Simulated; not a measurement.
# P4Au2Y2, PBE: a self-consistent calculation at fixed positions

Program: an electronic-structure code (development build), plane waves with its own PAW datasets. The cell is a known structure type with other elements put in, at an estimated volume. It was generated, and needn't be a real material.

## Input

Lengths are in Å, energies in eV and positions fractional. Keys for the starting density, mixing and convergence are left out.

```yaml
crystal:
  lattice:
    - [2.750498, 2.780191, 0.0]
    - [2.750498, -2.780191, 0.0]
    - [0.0, 0.0, -10.080395]
  atoms:
    - { symbol: P, position: [0.25, 0.25, 0.0] }
    - { symbol: P, position: [0.75, 0.75, 0.0] }
    - { symbol: Au, position: [0.25, 0.25, 0.5] }
    - { symbol: Au, position: [0.75, 0.75, 0.5] }
    - { symbol: "Y", position: [0.25, 0.75, 0.76584] }
    - { symbol: "Y", position: [0.75, 0.25, 0.23416] }
    - { symbol: P, position: [0.25, 0.75, 0.3414] }
    - { symbol: P, position: [0.75, 0.25, 0.6586] }
kpoints:
  mp_grid: { grid: [5, 5, 2], shift: [0.5, 0.5, 0.5] }
magnetization:
  spin_polarized: false
scf:
  occupations: { method: cold, width: 0.0214 }
  lower_state_search: "off"
hamiltonian:
  pseudopotentials: { kind: paw }
  xc: pbe
basis:
  ecutwfc: 420
```

## Result

- Free energy: -37023.6317 eV per cell, -4627.9540 eV per atom (its zero depends on the PAW datasets)
- Energy extrapolated to zero smearing: -37023.6321 eV per cell
- Valence electrons: 80
- k-points at the start of the run: 9
- Spin: not polarised

Electrons near each atom are the smooth valence density's integral over a sphere (radii in Å: P 1.39, Au 1.40, Y 1.40). The spheres may overlap, only waves up to 11 Å⁻¹ are summed, and the values aren't ionic charges.

| Atom | Electrons |
|---|---|
| P 1 | 4.25 |
| P 2 | 4.25 |
| Au 3 | 18.18 |
| Au 4 | 18.18 |
| Y 5 | 8.83 |
| Y 6 | 8.83 |
| P 7 | 4.78 |
| P 8 | 4.78 |

Long-wave Fourier components of the smooth valence density, as its integral over the cell times exp(-iG·r), in electrons:

| h k l | d, Å | Re | Im |
|---|---|---|---|
| 0 0 1 | 10.080 | -30.0 | 0.00 |
| 0 0 2 | 5.040 | 19.8 | 0.00 |
| 0 1 1 | 3.646 | -8.37 | 0.00 |
| 0 1 -1 | 3.646 | 8.37 | 0.00 |
| 1 0 1 | 3.646 | 8.37 | 0.00 |
| 1 0 -1 | 3.646 | -8.37 | 0.00 |
| 0 0 3 | 3.360 | -20.4 | 0.00 |
| 0 1 2 | 3.090 | -5.52 | 0.00 |
| 0 1 -2 | 3.090 | 5.52 | 0.00 |
| 1 0 2 | 3.090 | 5.52 | 0.00 |
| 1 0 -2 | 3.090 | -5.52 | 0.00 |
| 1 -1 0 | 2.780 | 12.3 | 0.00 |
| 1 1 0 | 2.751 | -12.2 | 0.00 |
| 1 -1 1 | 2.680 | -17.9 | 0.00 |

This state isn't known to be the ground state.
